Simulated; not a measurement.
# Cr4Sb4Tm2, PBE: a self-consistent calculation at fixed positions

Program: an electronic-structure code (development build), plane waves with its own PAW datasets. The cell is a known structure type with other elements put in, at an estimated volume. It was generated, and needn't be a real material.

## Input

Lengths are in Å, energies in eV and positions fractional. Keys for the starting density, mixing and convergence are left out.

```yaml
crystal:
  lattice:
    - [4.55467856, 0.0, 0.0]
    - [-2.27733928, 3.94446784, 0.0]
    - [0.0, 0.0, 15.17580242]
  atoms:
    - { symbol: Cr, position: [0.3333, 0.6667, 0.3143], spin: 3.0 }
    - { symbol: Cr, position: [0.3333, 0.6667, 0.8143], spin: -3.0 }
    - { symbol: Cr, position: [0.6667, 0.3333, 0.1857], spin: 3.0 }
    - { symbol: Cr, position: [0.6667, 0.3333, 0.6857], spin: -3.0 }
    - { symbol: Sb, position: [0.3333, 0.6667, 0.12855] }
    - { symbol: Sb, position: [0.3333, 0.6667, 0.62855] }
    - { symbol: Sb, position: [0.6667, 0.3333, 0.37145] }
    - { symbol: Sb, position: [0.6667, 0.3333, 0.87145] }
    - { symbol: Tm, position: [0.0, 0.0, 0.0], spin: 2.0 }
    - { symbol: Tm, position: [0.0, 0.0, 0.5], spin: -2.0 }
kpoints:
  mp_grid: { grid: [5, 5, 2], shift: [0.0, 0.0, 0.5] }
magnetization:
  spin_polarized: true
scf:
  occupations: { method: gaussian, width: 0.1906 }
hamiltonian:
  pseudopotentials: { kind: paw }
  xc: pbe
basis:
  ecutwfc: 420
```

## Result

- Free energy: -65273.0512 eV per cell, -6527.3051 eV per atom (its zero depends on the PAW datasets)
- Energy extrapolated to zero smearing: -65272.8695 eV per cell
- Valence electrons: 162
- k-points at the start of the run: 15
- Spin: collinear
- Total spin moment of the cell: about 0.0 μB

Electrons near each atom are the smooth valence density's integral over a sphere (radii in Å: Cr 1.40, Sb 1.40, Tm 1.40). The spheres may overlap, only waves up to 11 Å⁻¹ are summed, and the values aren't ionic charges. The spin moments are the program's own, from other spheres that don't overlap.

| Atom | Electrons | Spin moment, μB |
|---|---|---|
| Cr 1 | 12.98 | 3.62 |
| Cr 2 | 12.98 | -3.62 |
| Cr 3 | 12.99 | 3.62 |
| Cr 4 | 12.99 | -3.62 |
| Sb 5 | 13.27 | -0.12 |
| Sb 6 | 13.27 | 0.12 |
| Sb 7 | 13.26 | -0.12 |
| Sb 8 | 13.26 | 0.12 |
| Tm 9 | 20.71 | 1.28 |
| Tm 10 | 20.71 | -1.28 |

Long-wave Fourier components of the smooth valence density, as its integral over the cell times exp(-iG·r), in electrons:

| h k l | d, Å | Re | Im |
|---|---|---|---|
| 0 0 2 | 7.588 | 4.20 | 0.00 |
| 0 1 0 | 3.945 | -7.46 | 0.00 |
| 1 0 0 | 3.945 | -7.46 | 0.00 |
| 1 -1 0 | 3.945 | -7.50 | 0.00 |
| 0 0 4 | 3.794 | -8.77 | 0.01 |
| 0 1 2 | 3.500 | 58.0 | 0.00 |
| 0 1 -2 | 3.500 | 40.0 | 0.00 |
| 1 0 2 | 3.500 | 40.0 | 0.00 |
| 1 0 -2 | 3.500 | 58.0 | 0.00 |
| 1 -1 2 | 3.500 | 58.0 | 0.00 |
| 1 -1 -2 | 3.500 | 40.0 | 0.00 |
| 0 1 4 | 2.734 | 74.8 | 0.00 |
| 0 1 -4 | 2.734 | 19.1 | -0.01 |
| 1 0 4 | 2.734 | 19.1 | 0.01 |

A later search on this cell and these settings reached a state 3.5 meV per atom lower, so the state above isn't the ground state. An open f shell has many self-consistent states, and a run often ends in a higher one.
